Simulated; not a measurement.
# C2H6, PBE: a self-consistent calculation at fixed positions

Program: an electronic-structure code (development build), plane waves with its own PAW datasets. The system is an isolated atom, molecule or cluster in a periodic box.

## Input

Lengths are in Å, energies in eV and positions fractional. Keys for the starting density, mixing and convergence are left out.

```yaml
crystal:
  lattice:
    - [10.548712, 0.0, 0.0]
    - [0.0, 11.173248, 0.0]
    - [0.0, 0.0, 10.524031]
  atoms:
    - { symbol: C, position: [0.539530863, 0.457368063, 0.444787826], spin: 0.5 }
    - { symbol: C, position: [0.47277886, 0.53380819, 0.544455281], spin: 0.5 }
    - { symbol: H, position: [0.471774939, 0.426435883, 0.377839986], spin: 0.0 }
    - { symbol: H, position: [0.607850238, 0.512441586, 0.396031095], spin: 0.0 }
    - { symbol: H, position: [0.585160216, 0.383215316, 0.489434331], spin: 0.0 }
    - { symbol: H, position: [0.535568931, 0.550150717, 0.622160014], spin: 0.0 }
    - { symbol: H, position: [0.442515489, 0.616784684, 0.505995162], spin: 0.0 }
    - { symbol: H, position: [0.392149762, 0.486878903, 0.578358763], spin: 0.0 }
kpoints:
  mp_grid: { grid: [1, 1, 1], shift: [0.0, 0.0, 0.0] }
magnetization:
  spin_polarized: true
scf:
  occupations: { method: gaussian, width: 0.0455 }
hamiltonian:
  pseudopotentials: { kind: paw }
  xc: pbe
basis:
  ecutwfc: 420
total_charge: -1
```

## Result

- Free energy: -600.0101 eV per cell, -75.0013 eV per atom (its zero depends on the PAW datasets)
- Energy extrapolated to zero smearing: -600.0101 eV per cell
- Valence electrons: 15
- k-points at the start of the run: 1
- Spin: collinear, with every site's spin moment under 0.01 μB

Electrons near each atom are the smooth valence density's integral over a sphere (radii in Å: C 1.06, H 0.66). The spheres may overlap, only waves up to 11 Å⁻¹ are summed, and the values aren't ionic charges.

| Atom | Electrons |
|---|---|
| C 1 | 4.71 |
| C 2 | 4.73 |
| H 3 | 0.92 |
| H 4 | 0.90 |
| H 5 | 0.91 |
| H 6 | 0.91 |
| H 7 | 0.92 |
| H 8 | 0.92 |

Long-wave Fourier components of the smooth valence density, as its integral over the cell times exp(-iG·r), in electrons:

| h k l | d, Å | Re | Im |
|---|---|---|---|
| 0 1 0 | 11.173 | -12.6 | -0.34 |
| 1 0 0 | 10.549 | -12.6 | 0.48 |
| 0 0 1 | 10.524 | -12.2 | -0.40 |
| 1 1 0 | 7.670 | 12.1 | -0.15 |
| 1 -1 0 | 7.670 | 10.7 | -0.68 |
| 0 1 1 | 7.661 | 9.97 | 0.59 |
| 0 1 -1 | 7.661 | 12.0 | -0.06 |
| 1 0 1 | 7.450 | 11.9 | -0.04 |
| 1 0 -1 | 7.450 | 10.1 | -0.71 |
| 1 1 1 | 6.199 | -10.5 | -0.20 |
| 1 1 -1 | 6.199 | -10.7 | 0.43 |
| 1 -1 1 | 6.199 | -11.1 | 0.30 |
| 1 -1 -1 | 6.199 | -7.40 | 0.73 |
| 0 2 0 | 5.587 | 9.28 | 0.53 |

This state isn't known to be the ground state.
